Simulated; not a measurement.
# O2Sb4Ba4Ag4, r2SCAN: a self-consistent calculation at fixed positions

Program: an electronic-structure code (development build), plane waves with its own PAW datasets. The cell is a known structure type with other elements put in, at an estimated volume, with no exact symmetry. It was generated, and needn't be a real material.

## Input

Lengths are in Å, energies in eV and positions fractional. Keys for the starting density, mixing and convergence are left out.

```yaml
crystal:
  lattice:
    - [4.96415866, 0.11337507, 0.14427327]
    - [-2.38389302, 4.00053681, -0.1032708]
    - [0.61385135, -0.15296081, 19.86070063]
  atoms:
    - { symbol: O, position: [0.371016, 0.684374, 0.746386] }
    - { symbol: O, position: [0.652765, 0.327977, 0.242699] }
    - { symbol: Sb, position: [0.310535, 0.674934, 0.385908] }
    - { symbol: Sb, position: [0.693951, 0.353254, 0.878664] }
    - { symbol: Sb, position: [0.315135, 0.62907, 0.109343] }
    - { symbol: Sb, position: [0.642072, 0.348124, 0.612191] }
    - { symbol: Ba, position: [0.993958, 0.939029, 0.240098] }
    - { symbol: Ba, position: [0.971456, 0.93344, 0.76064] }
    - { symbol: Ba, position: [0.956316, 0.000731, 0.003884] }
    - { symbol: Ba, position: [0.990662, 0.926043, 0.5145] }
    - { symbol: Ag, position: [0.360972, 0.692815, 0.641757] }
    - { symbol: Ag, position: [0.660637, 0.345287, 0.147896] }
    - { symbol: Ag, position: [0.375872, 0.734347, 0.846573] }
    - { symbol: Ag, position: [0.612479, 0.281393, 0.35488] }
kpoints:
  mp_grid: { grid: [4, 5, 1], shift: [0.5, 0.5, 0.5] }
magnetization:
  spin_polarized: false
scf:
  occupations: { method: fermi_dirac, width: 0.1076 }
  lower_state_search: "off"
hamiltonian:
  pseudopotentials: { kind: paw }
  xc: r2scan
basis:
  ecutwfc: 500
```

## Result

- Free energy: -81413.1401 eV per cell, -5815.2243 eV per atom (its zero depends on the PAW datasets)
- Energy extrapolated to zero smearing: -81412.9578 eV per cell
- Valence electrons: 188
- k-points at the start of the run: 10
- Spin: not polarised

Electrons near each atom are the smooth valence density's integral over a sphere (radii in Å: O 0.95, Sb 1.40, Ba 1.40, Ag 1.40). The spheres may overlap, only waves up to 11 Å⁻¹ are summed, and the values aren't ionic charges.

| Atom | Electrons |
|---|---|
| O 1 | 5.66 |
| O 2 | 5.70 |
| Sb 3 | 13.12 |
| Sb 4 | 13.18 |
| Sb 5 | 13.17 |
| Sb 6 | 13.22 |
| Ba 7 | 7.39 |
| Ba 8 | 7.39 |
| Ba 9 | 7.35 |
| Ba 10 | 7.38 |
| Ag 11 | 18.18 |
| Ag 12 | 18.38 |
| Ag 13 | 18.28 |
| Ag 14 | 18.08 |

Long-wave Fourier components of the smooth valence density, as its integral over the cell times exp(-iG·r), in electrons:

| h k l | d, Å | Re | Im |
|---|---|---|---|
| 0 0 1 | 19.832 | -0.23 | 1.48 |
| 0 0 2 | 9.916 | -24.1 | -3.04 |
| 0 0 3 | 6.611 | -5.61 | -0.67 |
| 0 0 4 | 4.958 | -65.5 | -8.64 |
| 1 0 0 | 4.319 | -45.2 | 2.54 |
| 1 0 1 | 4.259 | 22.1 | 2.44 |
| 1 0 -1 | 4.183 | -12.2 | 8.10 |
| 1 -1 0 | 4.140 | -35.2 | -7.24 |
| 1 -1 1 | 4.101 | -24.7 | 3.57 |
| 0 1 0 | 4.053 | -28.7 | 8.53 |
| 1 0 2 | 4.024 | 14.4 | -2.77 |
| 1 -1 -1 | 4.005 | 26.7 | 4.81 |
| 0 1 -1 | 3.985 | 29.3 | -5.51 |
| 0 0 5 | 3.966 | 12.0 | -0.94 |

This state isn't known to be the ground state.
